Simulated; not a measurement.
# SnMn3C, r2SCAN: a self-consistent calculation at fixed positions

Program: an electronic-structure code (development build), plane waves with its own PAW datasets. The cell is a known structure type with other elements put in, at an estimated volume. It was generated, and needn't be a real material.

## Input

Lengths are in Å, energies in eV and positions fractional. Keys for the starting density, mixing and convergence are left out.

```yaml
crystal:
  lattice:
    - [4.029859, 0.0, 0.0]
    - [0.0, 4.029859, 0.0]
    - [0.0, 0.0, 4.029859]
  atoms:
    - { symbol: Sn, position: [0.0, 0.0, 0.0] }
    - { symbol: Mn, position: [0.0, 0.5, 0.5] }
    - { symbol: Mn, position: [0.5, 0.0, 0.5] }
    - { symbol: Mn, position: [0.5, 0.5, 0.0] }
    - { symbol: C, position: [0.5, 0.5, 0.5] }
kpoints:
  mp_grid: { grid: [5, 5, 5], shift: [0.5, 0.5, 0.5] }
magnetization:
  spin_polarized: false
scf:
  occupations: { method: gaussian, width: 0.047 }
  lower_state_search: "off"
hamiltonian:
  pseudopotentials: { kind: paw }
  xc: r2scan
basis:
  ecutwfc: 500
```

## Result

- Free energy: -17999.6829 eV per cell, -3599.9366 eV per atom (its zero depends on the PAW datasets)
- Energy extrapolated to zero smearing: -17999.6770 eV per cell
- Valence electrons: 63
- k-points at the start of the run: 10
- Spin: not polarised

Electrons near each atom are the smooth valence density's integral over a sphere (radii in Å: Sn 1.40, Mn 1.40, C 1.06). The spheres may overlap, only waves up to 11 Å⁻¹ are summed, and the values aren't ionic charges.

| Atom | Electrons |
|---|---|
| Sn 1 | 12.33 |
| Mn 2 | 14.81 |
| Mn 3 | 14.81 |
| Mn 4 | 14.81 |
| C 5 | 4.02 |

Long-wave Fourier components of the smooth valence density, as its integral over the cell times exp(-iG·r), in electrons:

| h k l | d, Å | Re | Im |
|---|---|---|---|
| 0 0 1 | 4.030 | -4.99 | 0.00 |
| 0 1 0 | 4.030 | -4.99 | 0.00 |
| 1 0 0 | 4.030 | -4.99 | 0.00 |
| 0 1 1 | 2.849 | -0.10 | 0.00 |
| 0 1 -1 | 2.849 | -0.10 | 0.00 |
| 1 0 1 | 2.849 | -0.10 | 0.00 |
| 1 0 -1 | 2.849 | -0.10 | 0.00 |
| 1 1 0 | 2.849 | -0.10 | 0.00 |
| 1 -1 0 | 2.849 | -0.10 | 0.00 |
| 1 1 1 | 2.327 | 30.5 | 0.00 |
| 1 1 -1 | 2.327 | 30.5 | 0.00 |
| 1 -1 1 | 2.327 | 30.5 | 0.00 |
| 1 -1 -1 | 2.327 | 30.5 | 0.00 |
| 0 0 2 | 2.015 | 29.1 | 0.00 |

This state isn't known to be the ground state.
